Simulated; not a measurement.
# Sr6Zn4As8, PBE: a self-consistent calculation at fixed positions

Program: an electronic-structure code (development build), plane waves with its own PAW datasets. The cell is a slab in vacuum. It was generated, and needn't be a real material.

## Input

Lengths are in Å, energies in eV and positions fractional. Keys for the starting density, mixing and convergence are left out.

```yaml
crystal:
  lattice:
    - [8.445287, 0.0, 0.0]
    - [2.639213, 6.441538, 0.0]
    - [0.0, 0.0, 19.048894]
  atoms:
    - { symbol: Sr, position: [0.174989, 0.45265, 0.192379] }
    - { symbol: Sr, position: [0.004541, 0.542382, 0.404361] }
    - { symbol: Sr, position: [0.624868, 0.626969, 0.129005] }
    - { symbol: Sr, position: [0.487529, 0.673836, 0.336235] }
    - { symbol: Sr, position: [0.875441, 0.058489, 0.165679] }
    - { symbol: Sr, position: [0.739531, 0.15236, 0.386527] }
    - { symbol: Zn, position: [0.65611, 0.974757, 0.013958] }
    - { symbol: Zn, position: [0.494598, 0.006735, 0.247172] }
    - { symbol: Zn, position: [0.272969, 0.073335, 0.099751] }
    - { symbol: Zn, position: [0.10979, 0.123044, 0.298297] }
    - { symbol: As, position: [0.270179, 0.897761, 0.214097] }
    - { symbol: As, position: [0.122446, 0.961157, 0.418811] }
    - { symbol: As, position: [0.509882, 0.234976, 0.118433] }
    - { symbol: As, position: [0.346021, 0.280167, 0.32868] }
    - { symbol: As, position: [0.960168, 0.691389, 0.052871] }
    - { symbol: As, position: [0.760346, 0.776237, 0.265002] }
    - { symbol: As, position: [0.98865, 0.305289, 0.055156] }
    - { symbol: As, position: [0.801942, 0.424635, 0.271103] }
kpoints:
  mp_grid: { grid: [3, 3, 1], shift: [0.0, 0.5, 0.0] }
magnetization:
  spin_polarized: false
scf:
  occupations: { method: fermi_dirac }
  lower_state_search: "off"
hamiltonian:
  pseudopotentials: { kind: paw }
  xc: pbe
basis:
  ecutwfc: 420
```

## Result

- Free energy: -73397.7015 eV per cell, -4077.6501 eV per atom (its zero depends on the PAW datasets)
- Energy extrapolated to zero smearing: -73397.6109 eV per cell
- Valence electrons: 228
- k-points at the start of the run: 5
- Spin: not polarised

Electrons near each atom are the smooth valence density's integral over a sphere (radii in Å: Sr 1.40, Zn 1.40, As 1.40). The spheres may overlap, only waves up to 11 Å⁻¹ are summed, and the values aren't ionic charges.

| Atom | Electrons |
|---|---|
| Sr 1 | 8.06 |
| Sr 2 | 7.97 |
| Sr 3 | 8.03 |
| Sr 4 | 8.12 |
| Sr 5 | 8.10 |
| Sr 6 | 8.03 |
| Zn 7 | 10.92 |
| Zn 8 | 11.65 |
| Zn 9 | 11.20 |
| Zn 10 | 11.41 |
| As 11 | 14.30 |
| As 12 | 13.90 |
| As 13 | 14.02 |
| As 14 | 14.11 |
| As 15 | 13.86 |
| As 16 | 14.35 |
| As 17 | 13.94 |
| As 18 | 14.26 |

Long-wave Fourier components of the smooth valence density, as its integral over the cell times exp(-iG·r), in electrons:

| h k l | d, Å | Re | Im |
|---|---|---|---|
| 0 0 1 | 19.049 | 31.7 | -160 |
| 0 0 2 | 9.524 | -35.2 | -12.1 |
| 1 0 0 | 7.815 | 12.6 | -0.28 |
| 1 0 1 | 7.230 | -7.59 | 15.5 |
| 1 0 -1 | 7.230 | 2.48 | 12.3 |
| 0 1 0 | 6.441 | 30.4 | -16.6 |
| 0 0 3 | 6.350 | 27.8 | -22.2 |
| 1 1 0 | 6.273 | -32.9 | -17.9 |
| 0 1 1 | 6.102 | -8.89 | -22.4 |
| 0 1 -1 | 6.102 | 15.8 | 14.5 |
| 1 0 2 | 6.042 | 27.8 | 12.6 |
| 1 0 -2 | 6.042 | 21.0 | -0.78 |
| 1 1 1 | 5.958 | -47.8 | 29.2 |
| 1 1 -1 | 5.958 | -4.75 | -12.5 |

This state isn't known to be the ground state.
